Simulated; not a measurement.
# Rb2MnBr6, r2SCAN: a self-consistent calculation at fixed positions

Program: an electronic-structure code (development build), plane waves with its own PAW datasets. The cell is disordered. It was generated, and needn't be a real material.

## Input

Lengths are in Å, energies in eV and positions fractional. Keys for the starting density, mixing and convergence are left out.

```yaml
crystal:
  lattice:
    - [6.733723, 1.175329, 0.338878]
    - [0.387172, 6.765363, -0.507942]
    - [-0.604674, -1.154282, 6.304994]
  atoms:
    - { symbol: Rb, position: [0.332926, 0.838006, 0.271923] }
    - { symbol: Rb, position: [0.844955, 0.191766, 0.62233] }
    - { symbol: Mn, position: [0.162236, 0.765506, 0.736685] }
    - { symbol: Br, position: [0.214658, 0.229763, 0.014835] }
    - { symbol: Br, position: [0.590256, 0.697655, 0.77322] }
    - { symbol: Br, position: [0.963314, 0.604432, 0.99326] }
    - { symbol: Br, position: [0.718209, 0.998777, 0.097424] }
    - { symbol: Br, position: [0.786643, 0.527749, 0.311659] }
    - { symbol: Br, position: [0.370704, 0.384472, 0.468965] }
kpoints:
  mp_grid: { grid: [3, 3, 3], shift: [0.0, 0.5, 0.5] }
magnetization:
  spin_polarized: false
scf:
  occupations: { method: gaussian, width: 0.1083 }
  lower_state_search: "off"
hamiltonian:
  pseudopotentials: { kind: paw }
  xc: r2scan
basis:
  ecutwfc: 500
```

## Result

- Free energy: -27217.5811 eV per cell, -3024.1757 eV per atom (its zero depends on the PAW datasets)
- Energy extrapolated to zero smearing: -27217.5548 eV per cell
- Valence electrons: 75
- k-points at the start of the run: 14
- Spin: not polarised

Electrons near each atom are the smooth valence density's integral over a sphere (radii in Å: Rb 1.40, Mn 1.40, Br 1.40). The spheres may overlap, only waves up to 11 Å⁻¹ are summed, and the values aren't ionic charges.

| Atom | Electrons |
|---|---|
| Rb 1 | 7.46 |
| Rb 2 | 7.47 |
| Mn 3 | 13.75 |
| Br 4 | 5.99 |
| Br 5 | 6.02 |
| Br 6 | 6.04 |
| Br 7 | 6.01 |
| Br 8 | 6.08 |
| Br 9 | 6.04 |

Long-wave Fourier components of the smooth valence density, as its integral over the cell times exp(-iG·r), in electrons:

| h k l | d, Å | Re | Im |
|---|---|---|---|
| 1 0 0 | 6.670 | 5.65 | -5.93 |
| 0 1 0 | 6.418 | -2.43 | 13.1 |
| 0 0 1 | 6.221 | 1.84 | 6.84 |
| 1 1 0 | 5.209 | 7.28 | -0.84 |
| 0 1 -1 | 5.148 | 12.5 | 4.23 |
| 1 0 -1 | 4.592 | -0.74 | -7.97 |
| 1 0 1 | 4.508 | 9.80 | 8.24 |
| 1 1 -1 | 4.498 | -8.56 | -12.0 |
| 1 -1 0 | 4.201 | -10.2 | -2.59 |
| 0 1 1 | 4.000 | -4.19 | 3.73 |
| 1 -1 1 | 3.753 | 1.20 | -4.14 |
| 1 1 1 | 3.628 | -17.4 | 13.7 |
| 2 0 0 | 3.335 | -14.0 | -0.81 |
| 1 -1 -1 | 3.262 | 0.41 | 3.38 |

This state isn't known to be the ground state.
